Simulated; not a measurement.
# CoN2Ag, a composed functional: a self-consistent calculation at fixed positions

Program: an electronic-structure code (development build), plane waves with its own PAW datasets. The cell is a known structure type with other elements put in, at an estimated volume. It was generated, and needn't be a real material.

## Input

Lengths are in Å, energies in eV and positions fractional. Keys for the starting density, mixing and convergence are left out.

```yaml
crystal:
  lattice:
    - [3.03120238, 0.0, 0.0]
    - [-1.51560068, 2.62510245, 0.0]
    - [0.0, -1.75006458, 6.26550038]
  atoms:
    - { symbol: Co, position: [0.5, 0.0, 0.5] }
    - { symbol: "N", position: [0.1119, 0.2238, 0.3357] }
    - { symbol: "N", position: [0.8881, 0.7762, 0.6643] }
    - { symbol: Ag, position: [0.0, 0.0, 0.0] }
kpoints:
  mp_grid: { grid: [7, 7, 3], shift: [0.0, 0.0, 0.5] }
magnetization:
  spin_polarized: false
scf:
  occupations: { method: gaussian, width: 0.0396 }
  lower_state_search: "off"
hamiltonian:
  pseudopotentials: { kind: paw }
  xc: { exchange: { slater: 0.47, rpw86: 0.53 }, correlation: pbe }
basis:
  ecutwfc: 420
```

## Result

- Free energy: -13378.3515 eV per cell, -3344.5879 eV per atom (its zero depends on the PAW datasets)
- Energy extrapolated to zero smearing: -13378.3496 eV per cell
- Valence electrons: 46
- k-points at the start of the run: 44
- Spin: not polarised

Electrons near each atom are the smooth valence density's integral over a sphere (radii in Å: Co 1.39, N 1.02, Ag 1.40). The spheres may overlap, only waves up to 11 Å⁻¹ are summed, and the values aren't ionic charges.

| Atom | Electrons |
|---|---|
| Co 1 | 17.19 |
| N 2 | 4.62 |
| N 3 | 4.62 |
| Ag 4 | 18.15 |

Long-wave Fourier components of the smooth valence density, as its integral over the cell times exp(-iG·r), in electrons:

| h k l | d, Å | Re | Im |
|---|---|---|---|
| 0 0 1 | 6.266 | -3.23 | 0.00 |
| 0 0 2 | 3.133 | 22.4 | 0.00 |
| 0 1 -1 | 2.600 | 4.03 | 0.00 |
| 1 0 0 | 2.600 | 4.03 | 0.00 |
| 1 -1 0 | 2.600 | 4.03 | 0.00 |
| 0 1 0 | 2.528 | 23.1 | 0.00 |
| 1 0 -1 | 2.528 | 23.1 | 0.00 |
| 1 -1 1 | 2.528 | 23.1 | 0.00 |
| 0 1 -2 | 2.292 | 15.8 | 0.00 |
| 1 0 1 | 2.292 | 15.8 | 0.00 |
| 1 -1 -1 | 2.292 | 15.8 | 0.00 |
| 0 1 1 | 2.152 | -5.04 | 0.00 |
| 1 0 -2 | 2.152 | -5.05 | 0.00 |
| 1 -1 2 | 2.152 | -5.05 | 0.00 |

This state isn't known to be the ground state.
